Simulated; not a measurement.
# Pt2Si4C4, a composed functional: a self-consistent calculation at fixed positions

Program: an electronic-structure code (development build), plane waves with its own PAW datasets. The cell is a known structure type with other elements put in, at an estimated volume. It was generated, and needn't be a real material.

## Input

Lengths are in Å, energies in eV and positions fractional. Keys for the starting density, mixing and convergence are left out.

```yaml
crystal:
  lattice:
    - [5.624778, 0.0, 0.0]
    - [0.0, 5.624778, 0.0]
    - [0.0, 0.0, 3.744308]
  atoms:
    - { symbol: Pt, position: [0.0, 0.0, 0.0] }
    - { symbol: Pt, position: [0.5, 0.5, 0.0] }
    - { symbol: Si, position: [0.3633, 0.8633, 0.5] }
    - { symbol: Si, position: [0.1367, 0.3633, 0.5] }
    - { symbol: Si, position: [0.6367, 0.1367, 0.5] }
    - { symbol: Si, position: [0.8633, 0.6367, 0.5] }
    - { symbol: C, position: [0.1636, 0.6636, 0.5] }
    - { symbol: C, position: [0.3364, 0.1636, 0.5] }
    - { symbol: C, position: [0.8364, 0.3364, 0.5] }
    - { symbol: C, position: [0.6636, 0.8364, 0.5] }
kpoints:
  mp_grid: { grid: [3, 3, 5], shift: [0.5, 0.5, 0.0] }
magnetization:
  spin_polarized: false
scf:
  occupations: { method: fermi_dirac }
  lower_state_search: "off"
hamiltonian:
  pseudopotentials: { kind: paw }
  xc: { exchange: slater, correlation: lda }
basis:
  ecutwfc: 420
```

## Result

- Free energy: -27883.4056 eV per cell, -2788.3406 eV per atom (its zero depends on the PAW datasets)
- Energy extrapolated to zero smearing: -27883.3707 eV per cell
- Valence electrons: 68
- k-points at the start of the run: 9
- Spin: not polarised

Electrons near each atom are the smooth valence density's integral over a sphere (radii in Å: Pt 1.40, Si 1.40, C 1.06). The spheres may overlap, only waves up to 11 Å⁻¹ are summed, and the values aren't ionic charges.

| Atom | Electrons |
|---|---|
| Pt 1 | 16.86 |
| Pt 2 | 16.86 |
| Si 3 | 5.63 |
| Si 4 | 5.63 |
| Si 5 | 5.63 |
| Si 6 | 5.63 |
| C 7 | 4.54 |
| C 8 | 4.54 |
| C 9 | 4.54 |
| C 10 | 4.54 |

Long-wave Fourier components of the smooth valence density, as its integral over the cell times exp(-iG·r), in electrons:

| h k l | d, Å | Re | Im |
|---|---|---|---|
| 1 1 0 | 3.977 | 20.3 | 0.00 |
| 1 -1 0 | 3.977 | 20.3 | 0.00 |
| 0 0 1 | 3.744 | 7.05 | 0.00 |
| 0 2 0 | 2.812 | 15.6 | 0.00 |
| 2 0 0 | 2.812 | 15.6 | 0.00 |
| 1 1 1 | 2.726 | 23.7 | 0.00 |
| 1 1 -1 | 2.726 | 23.7 | 0.00 |
| 1 -1 1 | 2.726 | 23.7 | 0.00 |
| 1 -1 -1 | 2.726 | 23.7 | 0.00 |
| 1 2 0 | 2.515 | -4.70 | 0.00 |
| 1 -2 0 | 2.515 | 4.70 | 0.00 |
| 2 1 0 | 2.515 | 4.70 | 0.00 |
| 2 -1 0 | 2.515 | -4.70 | 0.00 |
| 0 2 1 | 2.249 | 18.8 | 0.00 |

This state isn't known to be the ground state.
